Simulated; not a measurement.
# Si2Bi, r2SCAN with spin-orbit coupling: a self-consistent calculation at fixed positions

Program: an electronic-structure code (development build), plane waves with its own PAW datasets. The cell is a known structure type with other elements put in, at an estimated volume. It was generated, and needn't be a real material.

## Input

Lengths are in Å, energies in eV and positions fractional. Keys for the starting density, mixing and convergence are left out.

```yaml
crystal:
  lattice:
    - [3.936914, 0.0, 0.0]
    - [-1.968457, 3.409472, 0.0]
    - [0.0, 0.0, 4.250196]
  atoms:
    - { symbol: Si, position: [0.3333, 0.6667, 0.5] }
    - { symbol: Si, position: [0.6666, 0.3333, 0.5] }
    - { symbol: Bi, position: [0.0, 0.0, 0.0] }
kpoints:
  mp_grid: { grid: [5, 5, 4], shift: [0.0, 0.0, 0.0] }
magnetization:
  noncollinear: true
  spin_orbit: true
scf:
  occupations: { method: fermi_dirac }
hamiltonian:
  pseudopotentials: { kind: paw_fr }
  xc: r2scan
basis:
  ecutwfc: 500
```

## Result

- Free energy: -13652.8795 eV per cell, -4550.9598 eV per atom (its zero depends on the PAW datasets)
- Energy extrapolated to zero smearing: -13652.8558 eV per cell
- Valence electrons: 23
- k-points at the start of the run: 27
- Spin: spinor wavefunctions, with every site's spin moment under 0.01 μB

Electrons near each atom are the smooth valence density's integral over a sphere (radii in Å: Si 1.40, Bi 1.40). The spheres may overlap, only waves up to 11 Å⁻¹ are summed, and the values aren't ionic charges.

| Atom | Electrons |
|---|---|
| Si 1 | 3.67 |
| Si 2 | 3.67 |
| Bi 3 | 12.93 |

Long-wave Fourier components of the smooth valence density, as its integral over the cell times exp(-iG·r), in electrons:

| h k l | d, Å | Re | Im |
|---|---|---|---|
| 0 0 1 | 4.250 | 6.36 | 0.00 |
| 0 1 0 | 3.409 | 7.51 | 0.00 |
| 1 0 0 | 3.409 | 7.51 | 0.00 |
| 1 -1 0 | 3.409 | 7.51 | 0.00 |
| 0 1 1 | 2.659 | 7.60 | 0.00 |
| 0 1 -1 | 2.659 | 7.60 | 0.00 |
| 1 0 1 | 2.659 | 7.60 | 0.00 |
| 1 0 -1 | 2.659 | 7.60 | 0.00 |
| 1 -1 1 | 2.659 | 7.60 | 0.00 |
| 1 -1 -1 | 2.659 | 7.60 | 0.00 |
| 0 0 2 | 2.125 | 5.24 | 0.00 |
| 1 1 0 | 1.968 | 4.06 | 0.00 |
| 1 -2 0 | 1.968 | 4.06 | 0.00 |
| 2 -1 0 | 1.968 | 4.06 | 0.00 |

This state isn't known to be the ground state.
